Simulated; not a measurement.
# Sb4Th2, revPBE with spin-orbit coupling: a self-consistent calculation at fixed positions

Program: an electronic-structure code (development build), plane waves with its own PAW datasets. The cell matches entry 2310577 of the Crystallography Open Database, at 1.046 times its volume per atom.

## Input

Lengths are in Å, energies in eV and positions fractional. Keys for the starting density, mixing and convergence are left out.

```yaml
crystal:
  lattice:
    - [4.418075, 0.0, 0.0]
    - [0.0, 4.418075, 0.0]
    - [0.0, 0.0, 9.309117]
  atoms:
    - { symbol: Sb, position: [0.0, 0.0, 0.0] }
    - { symbol: Sb, position: [0.5, 0.5, 0.0] }
    - { symbol: Th, position: [0.0, 0.5, 0.275] }
    - { symbol: Th, position: [0.5, 0.0, 0.725] }
    - { symbol: Sb, position: [0.0, 0.5, 0.637] }
    - { symbol: Sb, position: [0.5, 0.0, 0.363] }
kpoints:
  mp_grid: { grid: [4, 4, 2], shift: [0.5, 0.5, 0.0] }
magnetization:
  noncollinear: true
  spin_orbit: true
scf:
  occupations: { method: fermi_dirac }
hamiltonian:
  pseudopotentials: { kind: paw_fr }
  xc: revpbe
basis:
  ecutwfc: 420
```

## Result

- Free energy: -52616.5595 eV per cell, -8769.4266 eV per atom (its zero depends on the PAW datasets)
- Energy extrapolated to zero smearing: -52616.4987 eV per cell
- Valence electrons: 84
- k-points at the start of the run: 6
- Spin: spinor wavefunctions, with every site's spin moment under 0.01 μB

Electrons near each atom are the smooth valence density's integral over a sphere (radii in Å: Sb 1.40, Th 1.40). The spheres may overlap, only waves up to 11 Å⁻¹ are summed, and the values aren't ionic charges.

| Atom | Electrons |
|---|---|
| Sb 1 | 13.11 |
| Sb 2 | 13.11 |
| Th 3 | 8.48 |
| Th 4 | 8.48 |
| Sb 5 | 13.21 |
| Sb 6 | 13.21 |

Long-wave Fourier components of the smooth valence density, as its integral over the cell times exp(-iG·r), in electrons:

| h k l | d, Å | Re | Im |
|---|---|---|---|
| 0 0 1 | 9.309 | 6.42 | 0.00 |
| 0 0 2 | 4.655 | 6.21 | 0.00 |
| 0 1 1 | 3.991 | 0.00 | -4.71 |
| 0 1 -1 | 3.991 | 0.00 | 4.71 |
| 1 0 1 | 3.991 | 0.00 | 4.71 |
| 1 0 -1 | 3.991 | 0.00 | -4.71 |
| 0 1 2 | 3.204 | 0.00 | 16.0 |
| 0 1 -2 | 3.204 | 0.00 | -16.0 |
| 1 0 2 | 3.204 | 0.00 | -16.0 |
| 1 0 -2 | 3.204 | 0.00 | 16.0 |
| 1 1 0 | 3.124 | -8.11 | 0.00 |
| 1 -1 0 | 3.124 | -8.11 | 0.00 |
| 0 0 3 | 3.103 | 37.2 | 0.00 |
| 1 1 1 | 2.962 | 30.1 | 0.00 |

This state isn't known to be the ground state.
